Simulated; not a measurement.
# Au4P6, a composed functional: a self-consistent calculation at fixed positions

Program: an electronic-structure code (development build), plane waves with its own PAW datasets. The cell is strained, with displaced atoms. It was generated, and needn't be a real material.

## Input

Lengths are in Å, energies in eV and positions fractional. Keys for the starting density, mixing and convergence are left out.

```yaml
crystal:
  lattice:
    - [5.882155, 0.040959, -0.008739]
    - [2.890643, -7.182708, -0.117049]
    - [1.485998, -0.058923, -4.502078]
  atoms:
    - { symbol: Au, position: [0.108848, 0.77422, 0.022886] }
    - { symbol: Au, position: [0.89641, 0.21436, 0.014119] }
    - { symbol: Au, position: [0.511102, 0.509901, 0.495632] }
    - { symbol: Au, position: [0.980827, 0.52227, 0.506085] }
    - { symbol: P, position: [0.666697, 0.01094, 0.522928] }
    - { symbol: P, position: [0.307896, 0.011408, 0.463158] }
    - { symbol: P, position: [0.565893, 0.235767, 0.808507] }
    - { symbol: P, position: [0.190339, 0.253039, 0.167124] }
    - { symbol: P, position: [0.444905, 0.758119, 0.169634] }
    - { symbol: P, position: [0.788508, 0.758553, 0.81745] }
kpoints:
  mp_grid: { grid: [4, 3, 4], shift: [0.0, 0.5, 0.0] }
magnetization:
  spin_polarized: false
scf:
  occupations: { method: cold, width: 0.0235 }
  lower_state_search: "off"
hamiltonian:
  pseudopotentials: { kind: paw }
  xc: { exchange: { b88: 0.7, rpw86: 0.3 }, correlation: pbesol }
basis:
  ecutwfc: 420
```

## Result

- Free energy: -57457.3720 eV per cell, -5745.7372 eV per atom (its zero depends on the PAW datasets)
- Energy extrapolated to zero smearing: -57457.3719 eV per cell
- Valence electrons: 106
- k-points at the start of the run: 26
- Spin: not polarised

Electrons near each atom are the smooth valence density's integral over a sphere (radii in Å: Au 1.40, P 1.39). The spheres may overlap, only waves up to 11 Å⁻¹ are summed, and the values aren't ionic charges.

| Atom | Electrons |
|---|---|
| Au 1 | 17.99 |
| Au 2 | 18.04 |
| Au 3 | 17.99 |
| Au 4 | 17.98 |
| P 5 | 4.82 |
| P 6 | 4.72 |
| P 7 | 4.94 |
| P 8 | 5.02 |
| P 9 | 5.13 |
| P 10 | 5.06 |

Long-wave Fourier components of the smooth valence density, as the integral over the cell of the density times exp(-iG·r), in electrons:

| h k l | d, Å | Re | Im |
|---|---|---|---|
| 0 1 0 | 7.200 | -19.0 | 3.15 |
| 1 0 0 | 5.245 | 17.7 | 2.73 |
| 1 1 0 | 5.165 | 16.5 | -1.59 |
| 0 0 1 | 4.498 | -0.84 | -3.28 |
| 1 1 1 | 4.054 | 15.5 | -1.96 |
| 1 0 1 | 4.029 | 15.3 | -5.12 |
| 0 1 1 | 3.869 | 28.9 | -2.95 |
| 0 1 -1 | 3.763 | 27.0 | -1.58 |
| 1 -1 0 | 3.682 | -11.6 | -2.68 |
| 0 2 0 | 3.600 | -3.38 | -7.69 |
| 1 2 0 | 3.599 | -12.4 | -0.12 |
| 1 2 1 | 3.184 | -5.59 | 1.43 |
| 1 -1 1 | 3.147 | -5.99 | 5.05 |
| 1 0 -1 | 3.016 | 24.2 | -1.01 |

This state isn't known to be the ground state.
